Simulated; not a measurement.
# Cd6Y2Cu2GeZnSe4, a composed functional +U: a self-consistent calculation at fixed positions

Program: an electronic-structure code (development build), plane waves with its own PAW datasets. The cell is a stack of two films. It was generated, and needn't be a real material.

## Input

Lengths are in Å, energies in eV and positions fractional. Keys for the starting density, mixing and convergence are left out.

```yaml
crystal:
  lattice:
    - [6.079321, 0.054102, 0.010609]
    - [0.046774, 5.107004, 0.078254]
    - [0.02061, 0.175836, 12.012639]
  atoms:
    - { symbol: Cd, position: [0.468683, 0.163452, 0.413084], spin: 0.0 }
    - { symbol: Cd, position: [0.342462, 0.686468, 0.095749], spin: 0.0 }
    - { symbol: "Y", position: [0.05687, 0.174807, 0.185577], spin: 0.0 }
    - { symbol: "Y", position: [0.693147, 0.659462, 0.30946], spin: 0.0 }
    - { symbol: Cd, position: [0.596611, 0.182194, 0.142564], spin: 0.0 }
    - { symbol: Cd, position: [0.231326, 0.668588, 0.342811], spin: 0.0 }
    - { symbol: Cd, position: [0.851927, 0.665457, 0.062713], spin: 0.0 }
    - { symbol: Cd, position: [0.907368, 0.151681, 0.444636], spin: 0.0 }
    - { symbol: Cu, position: [0.423933, 0.495799, 0.909357], spin: 1.0 }
    - { symbol: Cu, position: [0.954092, 0.957358, 0.902366], spin: 1.0 }
    - { symbol: Ge, position: [0.463342, 0.968661, 0.661418], spin: 0.0 }
    - { symbol: Zn, position: [0.958399, 0.504074, 0.672444], spin: 0.0 }
    - { symbol: Se, position: [0.181574, 0.74811, 0.566906], spin: 0.0 }
    - { symbol: Se, position: [0.68751, 0.765316, 0.792], spin: 0.0 }
    - { symbol: Se, position: [0.677346, 0.212838, 0.576193], spin: 0.0 }
    - { symbol: Se, position: [0.196105, 0.207942, 0.785128], spin: 0.0 }
kpoints:
  mp_grid: { grid: [3, 4, 2], shift: [0.0, 0.0, 0.0] }
magnetization:
  spin_polarized: true
scf:
  occupations: { method: fermi_dirac }
hamiltonian:
  pseudopotentials: { kind: paw }
  xc: { exchange: { slater: 0.47, rpw86: 0.53 }, correlation: pbe }
  hubbard:
    projectors: all-electron-ortho-atomic
    sites: [{ species: Cu, l: d, u_eff: 5.63 }]
total_charge: -1
basis:
  ecutwfc: 420
```

## Result

- Free energy: -99164.5887 eV per cell, -6197.7868 eV per atom (its zero depends on the PAW datasets)
- Energy extrapolated to zero smearing: -99164.4775 eV per cell
- Valence electrons: 271
- k-points at the start of the run: 14
- Spin: collinear, with every site's spin moment under 0.01 μB

Electrons near each atom are the smooth valence density's integral over a sphere (radii in Å: Cd 1.40, Y 1.40, Cu 1.40, Ge 1.40, Zn 1.40, Se 1.40). The spheres may overlap, only waves up to 11 Å⁻¹ are summed, and the values aren't ionic charges.

| Atom | Electrons |
|---|---|
| Cd 1 | 18.99 |
| Cd 2 | 18.82 |
| Y 3 | 8.86 |
| Y 4 | 8.91 |
| Cd 5 | 18.82 |
| Cd 6 | 18.86 |
| Cd 7 | 18.84 |
| Cd 8 | 19.19 |
| Cu 9 | 18.34 |
| Cu 10 | 18.55 |
| Ge 11 | 13.55 |
| Zn 12 | 11.48 |
| Se 13 | 15.19 |
| Se 14 | 15.19 |
| Se 15 | 15.92 |
| Se 16 | 15.11 |

Long-wave Fourier components of the smooth valence density, as its integral over the cell times exp(-iG·r), in electrons:

| h k l | d, Å | Re | Im |
|---|---|---|---|
| 0 0 1 | 12.008 | -1.30 | 0.55 |
| 1 0 0 | 6.079 | -10.7 | -0.38 |
| 0 0 2 | 6.004 | 11.7 | 0.14 |
| 1 0 1 | 5.430 | -3.59 | 14.6 |
| 1 0 -1 | 5.417 | 0.78 | -4.36 |
| 0 1 0 | 5.105 | 10.2 | 8.42 |
| 0 1 1 | 4.749 | -23.7 | 38.7 |
| 0 1 -1 | 4.648 | -19.5 | 22.0 |
| 1 0 2 | 4.278 | 18.8 | 15.9 |
| 1 0 -2 | 4.265 | -7.81 | 0.58 |
| 0 0 3 | 4.003 | -11.6 | -25.9 |
| 0 1 2 | 3.948 | 6.88 | 2.42 |
| 1 1 0 | 3.944 | 23.5 | 29.4 |
| 1 -1 0 | 3.875 | -13.1 | 3.95 |

This state isn't known to be the ground state.
